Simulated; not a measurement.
# Fe2S2In2, r2SCAN: a self-consistent calculation at fixed positions

Program: an electronic-structure code (development build), plane waves with its own PAW datasets. The cell is a known structure type with other elements put in, at an estimated volume. It was generated, and needn't be a real material.

## Input

Lengths are in Å, energies in eV and positions fractional. Keys for the starting density, mixing and convergence are left out.

```yaml
crystal:
  lattice:
    - [3.64497379, 0.0, 0.0]
    - [0.0, 3.64497379, 0.0]
    - [0.0, 0.0, 8.0609619]
  atoms:
    - { symbol: Fe, position: [0.0, 0.5, 0.276] }
    - { symbol: Fe, position: [0.5, 0.0, 0.724] }
    - { symbol: S, position: [0.0, 0.5, 0.622] }
    - { symbol: S, position: [0.5, 0.0, 0.378] }
    - { symbol: In, position: [0.0, 0.0, 0.0] }
    - { symbol: In, position: [0.5, 0.5, 0.0] }
kpoints:
  mp_grid: { grid: [5, 5, 3], shift: [0.0, 0.0, 0.5] }
magnetization:
  spin_polarized: false
scf:
  occupations: { method: fermi_dirac }
  lower_state_search: "off"
hamiltonian:
  pseudopotentials: { kind: paw }
  xc: r2scan
basis:
  ecutwfc: 500
```

## Result

- Free energy: -22001.9829 eV per cell, -3666.9971 eV per atom (its zero depends on the PAW datasets)
- Energy extrapolated to zero smearing: -22001.8852 eV per cell
- Valence electrons: 70
- k-points at the start of the run: 12
- Spin: not polarised

Electrons near each atom are the smooth valence density's integral over a sphere (radii in Å: Fe 1.40, S 1.32, In 1.40). The spheres may overlap, only waves up to 11 Å⁻¹ are summed, and the values aren't ionic charges.

| Atom | Electrons |
|---|---|
| Fe 1 | 15.21 |
| Fe 2 | 15.21 |
| S 3 | 5.11 |
| S 4 | 5.11 |
| In 5 | 11.86 |
| In 6 | 11.86 |

Long-wave Fourier components of the smooth valence density, as its integral over the cell times exp(-iG·r), in electrons:

| h k l | d, Å | Re | Im |
|---|---|---|---|
| 0 0 1 | 8.061 | 11.0 | 0.00 |
| 0 0 2 | 4.030 | -5.85 | 0.00 |
| 0 1 1 | 3.321 | 0.00 | 19.6 |
| 0 1 -1 | 3.321 | 0.00 | -19.6 |
| 1 0 1 | 3.321 | 0.00 | -19.6 |
| 1 0 -1 | 3.321 | 0.00 | 19.6 |
| 0 1 2 | 2.703 | 0.00 | -2.51 |
| 0 1 -2 | 2.703 | 0.00 | 2.51 |
| 1 0 2 | 2.703 | 0.00 | 2.51 |
| 1 0 -2 | 2.703 | 0.00 | -2.51 |
| 0 0 3 | 2.687 | 26.2 | 0.00 |
| 1 1 0 | 2.577 | -11.5 | 0.00 |
| 1 -1 0 | 2.577 | -11.5 | 0.00 |
| 1 1 1 | 2.455 | 17.9 | 0.00 |

This state isn't known to be the ground state.
